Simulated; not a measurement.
# Ag2La2Sb4, a composed functional +U: a self-consistent calculation at fixed positions

Program: an electronic-structure code (development build), plane waves with its own PAW datasets. The cell matches entry 1509437 of the Crystallography Open Database, at 0.976 times its volume per atom.

## Input

Lengths are in Å, energies in eV and positions fractional. Keys for the starting density, mixing and convergence are left out.

```yaml
crystal:
  lattice:
    - [4.323929, 0.0, 0.0]
    - [0.0, 4.323929, 0.0]
    - [0.0, 0.0, 10.700212]
  atoms:
    - { symbol: Ag, position: [0.75, 0.25, 0.0] }
    - { symbol: Ag, position: [0.25, 0.75, 0.0] }
    - { symbol: La, position: [0.25, 0.25, 0.7651] }
    - { symbol: La, position: [0.75, 0.75, 0.2349] }
    - { symbol: Sb, position: [0.25, 0.25, 0.322] }
    - { symbol: Sb, position: [0.75, 0.75, 0.678] }
    - { symbol: Sb, position: [0.75, 0.25, 0.5] }
    - { symbol: Sb, position: [0.25, 0.75, 0.5] }
kpoints:
  mp_grid: { grid: [4, 4, 2], shift: [0.5, 0.5, 0.5] }
magnetization:
  spin_polarized: false
scf:
  occupations: { method: fermi_dirac }
  lower_state_search: "off"
hamiltonian:
  pseudopotentials: { kind: paw }
  xc:
    exchange: { pbe: { weight: 1.0, kappa: 0.455, mu: 0.1595 } }
    correlation: pbe
  hubbard:
    projectors: all-electron-ortho-atomic
    sites: [{ species: La, l: f, u_eff: 1.23 }]
basis:
  ecutwfc: 420
```

## Result

- Free energy: -53133.4395 eV per cell, -6641.6799 eV per atom (its zero depends on the PAW datasets)
- Energy extrapolated to zero smearing: -53133.3298 eV per cell
- Valence electrons: 120
- k-points at the start of the run: 3
- Spin: not polarised

Electrons near each atom are the smooth valence density's integral over a sphere (radii in Å: Ag 1.40, La 1.40, Sb 1.40). The spheres may overlap, only waves up to 11 Å⁻¹ are summed, and the values aren't ionic charges.

| Atom | Electrons |
|---|---|
| Ag 1 | 17.96 |
| Ag 2 | 17.96 |
| La 3 | 8.24 |
| La 4 | 8.24 |
| Sb 5 | 13.33 |
| Sb 6 | 13.33 |
| Sb 7 | 13.28 |
| Sb 8 | 13.28 |

Eigenvalues of the Hubbard occupation matrices (for one spin):

- La 3 4f: 0.01 0.01 0.01 0.01 0.02 0.02 0.02
- La 4 4f: 0.01 0.01 0.01 0.01 0.02 0.02 0.02

Long-wave Fourier components of the smooth valence density, as its integral over the cell times exp(-iG·r), in electrons:

| h k l | d, Å | Re | Im |
|---|---|---|---|
| 0 0 1 | 10.700 | -2.36 | 0.00 |
| 0 0 2 | 5.350 | 27.3 | 0.00 |
| 0 1 1 | 4.009 | -7.79 | 0.00 |
| 0 1 -1 | 4.009 | 7.79 | 0.00 |
| 1 0 1 | 4.009 | -7.79 | 0.00 |
| 1 0 -1 | 4.009 | 7.79 | 0.00 |
| 0 0 3 | 3.567 | 25.1 | 0.00 |
| 0 1 2 | 3.363 | 16.9 | 0.00 |
| 0 1 -2 | 3.363 | -16.9 | 0.00 |
| 1 0 2 | 3.363 | 16.9 | 0.00 |
| 1 0 -2 | 3.363 | -16.9 | 0.00 |
| 1 1 0 | 3.058 | 17.4 | 0.00 |
| 1 -1 0 | 3.058 | -17.4 | 0.00 |
| 1 1 1 | 2.940 | 14.3 | 0.00 |

This state isn't known to be the ground state.
